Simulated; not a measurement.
# Co4Er, PBE: a self-consistent calculation at fixed positions

Program: an electronic-structure code (development build), plane waves with its own PAW datasets. The cell is a known structure type with other elements put in, then strained and with its atoms displaced. It was generated, and needn't be a real material.

## Input

Lengths are in Å, energies in eV and positions fractional. Keys for the starting density, mixing and convergence are left out.

```yaml
crystal:
  lattice:
    - [0.002431, -0.012537, 3.656536]
    - [2.916511, -2.90751, 1.840272]
    - [2.926903, 2.920333, -1.836373]
  atoms:
    - { symbol: Co, position: [0.401493, 0.770714, 0.542449] }
    - { symbol: Co, position: [0.270435, 0.378988, 0.819722] }
    - { symbol: Co, position: [0.623178, 0.220979, 0.400044] }
    - { symbol: Co, position: [0.812687, 0.644849, 0.202537] }
    - { symbol: Er, position: [0.025703, 0.963354, 0.985075] }
kpoints:
  mp_grid: { grid: [6, 5, 4], shift: [0.0, 0.5, 0.0] }
magnetization:
  spin_polarized: false
scf:
  occupations: { method: cold, width: 0.0263 }
  lower_state_search: "off"
hamiltonian:
  pseudopotentials: { kind: paw }
  xc: pbe
basis:
  ecutwfc: 420
```

## Result

- Free energy: -32587.8240 eV per cell, -6517.5648 eV per atom (its zero depends on the PAW datasets)
- Energy extrapolated to zero smearing: -32587.8240 eV per cell
- Valence electrons: 90
- k-points at the start of the run: 62
- Spin: not polarised

Electrons near each atom are the smooth valence density's integral over a sphere (radii in Å: Co 1.39, Er 1.40). The spheres may overlap, only waves up to 11 Å⁻¹ are summed, and the values aren't ionic charges.

| Atom | Electrons |
|---|---|
| Co 1 | 17.01 |
| Co 2 | 16.85 |
| Co 3 | 16.91 |
| Co 4 | 17.05 |
| Er 5 | 20.78 |

Long-wave Fourier components of the smooth valence density, as its integral over the cell times exp(-iG·r), in electrons:

| h k l | d, Å | Re | Im |
|---|---|---|---|
| 0 0 1 | 4.131 | 2.08 | -3.77 |
| 0 1 0 | 4.113 | 2.09 | 5.51 |
| 1 1 -1 | 3.105 | -0.20 | 2.99 |
| 1 1 0 | 3.102 | 8.09 | 7.33 |
| 1 0 -1 | 3.098 | 2.57 | -2.18 |
| 1 0 0 | 3.086 | -1.66 | -1.76 |
| 0 1 1 | 2.922 | 10.9 | 0.01 |
| 0 1 -1 | 2.908 | -2.05 | 0.98 |
| 1 0 -2 | 2.129 | -4.68 | -2.04 |
| 1 1 -2 | 2.129 | 48.5 | -13.2 |
| 1 2 0 | 2.127 | 46.9 | -5.07 |
| 1 1 1 | 2.125 | -6.37 | 8.11 |
| 1 2 -1 | 2.125 | 8.10 | 1.16 |
| 1 -1 -1 | 2.118 | 46.9 | -12.6 |

This state isn't known to be the ground state.
